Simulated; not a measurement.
# Au2Sr2Bi2, a composed functional: a self-consistent calculation at fixed positions

Program: an electronic-structure code (development build), plane waves with its own PAW datasets. The cell is a crystal's, with a point defect. It was generated, and needn't be a real material.

## Input

Lengths are in Å, energies in eV and positions fractional. Keys for the starting density, mixing and convergence are left out.

```yaml
crystal:
  lattice:
    - [2.391009, 4.506013, 0.082704]
    - [-2.300868, 4.45397, 0.010649]
    - [0.130389, 0.097532, 8.832932]
  atoms:
    - { symbol: Au, position: [0.393186, 0.301717, 0.247432] }
    - { symbol: Sr, position: [0.636278, 0.67924, 0.707598] }
    - { symbol: Sr, position: [0.99014, 0.012471, 0.993036] }
    - { symbol: Au, position: [0.026218, 0.976099, 0.50262] }
    - { symbol: Bi, position: [0.338362, 0.316199, 0.751059] }
    - { symbol: Bi, position: [0.602799, 0.696907, 0.246222] }
kpoints:
  mp_grid: { grid: [4, 5, 2], shift: [0.5, 0.0, 0.5] }
magnetization:
  spin_polarized: false
scf:
  occupations: { method: fermi_dirac, width: 0.0224 }
  lower_state_search: "off"
hamiltonian:
  pseudopotentials: { kind: paw }
  xc:
    exchange: { pbe: { weight: 1.0, kappa: 0.483, mu: 0.1499 } }
    correlation: lyp
basis:
  ecutwfc: 420
```

## Result

- Free energy: -57516.1482 eV per cell, -9586.0247 eV per atom (its zero depends on the PAW datasets)
- Energy extrapolated to zero smearing: -57516.1448 eV per cell
- Valence electrons: 88
- k-points at the start of the run: 20
- Spin: not polarised

Electrons near each atom are the smooth valence density's integral over a sphere (radii in Å: Au 1.40, Sr 1.40, Bi 1.40). The spheres may overlap, only waves up to 11 Å⁻¹ are summed, and the values aren't ionic charges.

| Atom | Electrons |
|---|---|
| Au 1 | 17.86 |
| Sr 2 | 8.27 |
| Sr 3 | 8.00 |
| Au 4 | 17.65 |
| Bi 5 | 13.13 |
| Bi 6 | 12.92 |

Long-wave Fourier components of the smooth valence density, as the integral over the cell of the density times exp(-iG·r), in electrons:

| h k l | d, Å | Re | Im |
|---|---|---|---|
| 0 0 1 | 8.829 | -10.7 | -8.56 |
| 1 1 0 | 4.479 | 4.37 | 6.58 |
| 0 0 2 | 4.414 | -21.0 | -4.20 |
| 1 0 0 | 4.190 | -8.88 | -9.12 |
| 0 1 0 | 4.120 | 5.65 | -6.30 |
| 1 1 1 | 4.028 | -7.12 | 2.04 |
| 1 1 -1 | 3.961 | -8.59 | 1.31 |
| 1 0 1 | 3.840 | -5.99 | 11.8 |
| 0 1 -1 | 3.757 | -7.42 | -5.73 |
| 1 0 -1 | 3.733 | -8.78 | -8.81 |
| 0 1 1 | 3.710 | -7.55 | -2.21 |
| 1 1 2 | 3.177 | 27.9 | -5.73 |
| 1 1 -2 | 3.111 | 32.2 | -7.98 |
| 1 0 2 | 3.096 | 41.3 | 6.90 |

This state isn't known to be the ground state.
